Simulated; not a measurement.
# Mg2Sb2Sr, PBE: a self-consistent calculation at fixed positions

Program: an electronic-structure code (development build), plane waves with its own PAW datasets. The cell matches entry 7221201 of the Crystallography Open Database, at 1.035 times its volume per atom.

## Input

Lengths are in Å, energies in eV and positions fractional. Keys for the starting density, mixing and convergence are left out.

```yaml
crystal:
  lattice:
    - [4.753597, 0.0, 0.0]
    - [-2.376799, 4.116736, 0.0]
    - [0.0, 0.0, 7.91929]
  atoms:
    - { symbol: Mg, position: [0.3333, 0.6667, 0.6286] }
    - { symbol: Mg, position: [0.6667, 0.3333, 0.3714] }
    - { symbol: Sb, position: [0.3333, 0.6667, 0.2571] }
    - { symbol: Sb, position: [0.6667, 0.3333, 0.7429] }
    - { symbol: Sr, position: [0.0, 0.0, 0.0] }
kpoints:
  mp_grid: { grid: [5, 5, 3], shift: [0.0, 0.0, 0.0] }
magnetization:
  spin_polarized: false
scf:
  occupations: { method: fermi_dirac }
  lower_state_search: "off"
hamiltonian:
  pseudopotentials: { kind: paw }
  xc: pbe
basis:
  ecutwfc: 420
```

## Result

- Free energy: -20364.6118 eV per cell, -4072.9224 eV per atom (its zero depends on the PAW datasets)
- Energy extrapolated to zero smearing: -20364.6114 eV per cell
- Valence electrons: 60
- k-points at the start of the run: 24
- Spin: not polarised

Electrons near each atom are the smooth valence density's integral over a sphere (radii in Å: Mg 1.40, Sb 1.40, Sr 1.40). The spheres may overlap, only waves up to 11 Å⁻¹ are summed, and the values aren't ionic charges.

| Atom | Electrons |
|---|---|
| Mg 1 | 8.85 |
| Mg 2 | 8.85 |
| Sb 3 | 13.25 |
| Sb 4 | 13.25 |
| Sr 5 | 7.98 |

Long-wave Fourier components of the smooth valence density, as its integral over the cell times exp(-iG·r), in electrons:

| h k l | d, Å | Re | Im |
|---|---|---|---|
| 0 0 1 | 7.919 | -5.46 | 0.00 |
| 1 -1 0 | 4.117 | -12.9 | 0.00 |
| 0 1 0 | 4.117 | -12.9 | 0.00 |
| 1 0 0 | 4.117 | -12.9 | 0.00 |
| 0 0 2 | 3.960 | -16.4 | 0.00 |
| 1 -1 1 | 3.653 | 19.7 | 0.00 |
| 1 -1 -1 | 3.653 | 3.00 | 0.00 |
| 0 1 1 | 3.653 | 19.7 | 0.00 |
| 0 1 -1 | 3.653 | 2.99 | 0.00 |
| 1 0 1 | 3.653 | 2.99 | 0.00 |
| 1 0 -1 | 3.653 | 19.7 | 0.00 |
| 1 -1 2 | 2.854 | 23.8 | 0.00 |
| 1 -1 -2 | 2.854 | 2.51 | 0.00 |
| 0 1 2 | 2.854 | 23.8 | 0.00 |

This state isn't known to be the ground state.
